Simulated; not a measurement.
# Cu2O6C2H4, a composed functional: a self-consistent calculation at fixed positions

Program: an electronic-structure code (development build), plane waves with its own PAW datasets. The cell is a slab in vacuum. It was generated, and needn't be a real material.

## Input

Lengths are in Å, energies in eV and positions fractional. Keys for the starting density, mixing and convergence are left out.

```yaml
crystal:
  lattice:
    - [6.726253, 0.0, 0.0]
    - [-0.817971, -7.10795, 0.0]
    - [0.0, 0.0, 19.37261511]
  atoms:
    - { symbol: Cu, position: [0.592066, 0.470848, 0.48870274] }
    - { symbol: Cu, position: [0.20348, 0.435395, 0.55912281] }
    - { symbol: O, position: [0.308892, 0.423805, 0.46807877] }
    - { symbol: O, position: [0.872904, 0.519007, 0.50967043] }
    - { symbol: O, position: [0.621836, 0.210043, 0.46974492] }
    - { symbol: O, position: [0.265308, 0.706985, 0.56123632] }
    - { symbol: O, position: [0.561505, 0.736293, 0.50752833] }
    - { symbol: O, position: [0.140174, 0.169703, 0.55724758] }
    - { symbol: C, position: [0.769614, 0.14758, 0.44129715] }
    - { symbol: C, position: [0.41667, 0.799412, 0.53567229] }
    - { symbol: H, position: [0.764706, 0.998374, 0.43876369] }
    - { symbol: H, position: [0.419458, 0.946102, 0.53780188] }
    - { symbol: H, position: [0.298787, 0.299325, 0.45998275] }
    - { symbol: H, position: [0.885505, 0.641735, 0.51768901] }
kpoints:
  mp_grid: { grid: [3, 3, 1], shift: [0.0, 0.0, 0.0] }
magnetization:
  spin_polarized: false
scf:
  occupations: { method: fermi_dirac }
  lower_state_search: "off"
hamiltonian:
  pseudopotentials: { kind: paw }
  xc:
    exchange: { pbe: { weight: 1.0, kappa: 0.619, mu: 0.1358 } }
    correlation: pbe
efield:
  axis: 3
  dipole_correction: true
  amplitude: 0.17
basis:
  ecutwfc: 420
```

## Result

- Free energy: -17079.0768 eV per cell, -1219.9341 eV per atom (its zero depends on the PAW datasets)
- Energy extrapolated to zero smearing: -17078.9445 eV per cell
- Valence electrons: 86
- k-points at the start of the run: 5
- Spin: not polarised

Electrons near each atom are the smooth valence density's integral over a sphere (radii in Å: Cu 1.40, O 0.95, C 1.06, H 0.66). The spheres may overlap, only waves up to 11 Å⁻¹ are summed, and the values aren't ionic charges.

| Atom | Electrons |
|---|---|
| Cu 1 | 19.02 |
| Cu 2 | 18.77 |
| O 3 | 5.85 |
| O 4 | 5.81 |
| O 5 | 5.83 |
| O 6 | 5.95 |
| O 7 | 5.95 |
| O 8 | 5.32 |
| C 9 | 4.47 |
| C 10 | 5.71 |
| H 11 | 0.86 |
| H 12 | 0.91 |
| H 13 | 1.25 |
| H 14 | 1.30 |

Long-wave Fourier components of the smooth valence density, as its integral over the cell times exp(-iG·r), in electrons:

| h k l | d, Å | Re | Im |
|---|---|---|---|
| 0 0 1 | 19.373 | -82.3 | 7.38 |
| 0 0 2 | 9.686 | 72.1 | -13.2 |
| 0 1 0 | 7.108 | -38.5 | -11.0 |
| 1 0 0 | 6.682 | -16.6 | -10.6 |
| 0 1 1 | 6.673 | 35.4 | 5.84 |
| 0 1 -1 | 6.673 | 39.2 | 14.6 |
| 0 0 3 | 6.457 | -57.2 | 16.4 |
| 1 0 1 | 6.317 | 28.3 | 13.2 |
| 1 0 -1 | 6.317 | 5.30 | 4.72 |
| 0 1 2 | 5.731 | -30.4 | -0.34 |
| 0 1 -2 | 5.731 | -37.6 | -15.9 |
| 1 0 2 | 5.500 | -38.3 | -12.1 |
| 1 0 -2 | 5.500 | 3.58 | 3.73 |
| 1 -1 0 | 5.173 | 8.60 | 13.6 |

This state isn't known to be the ground state.
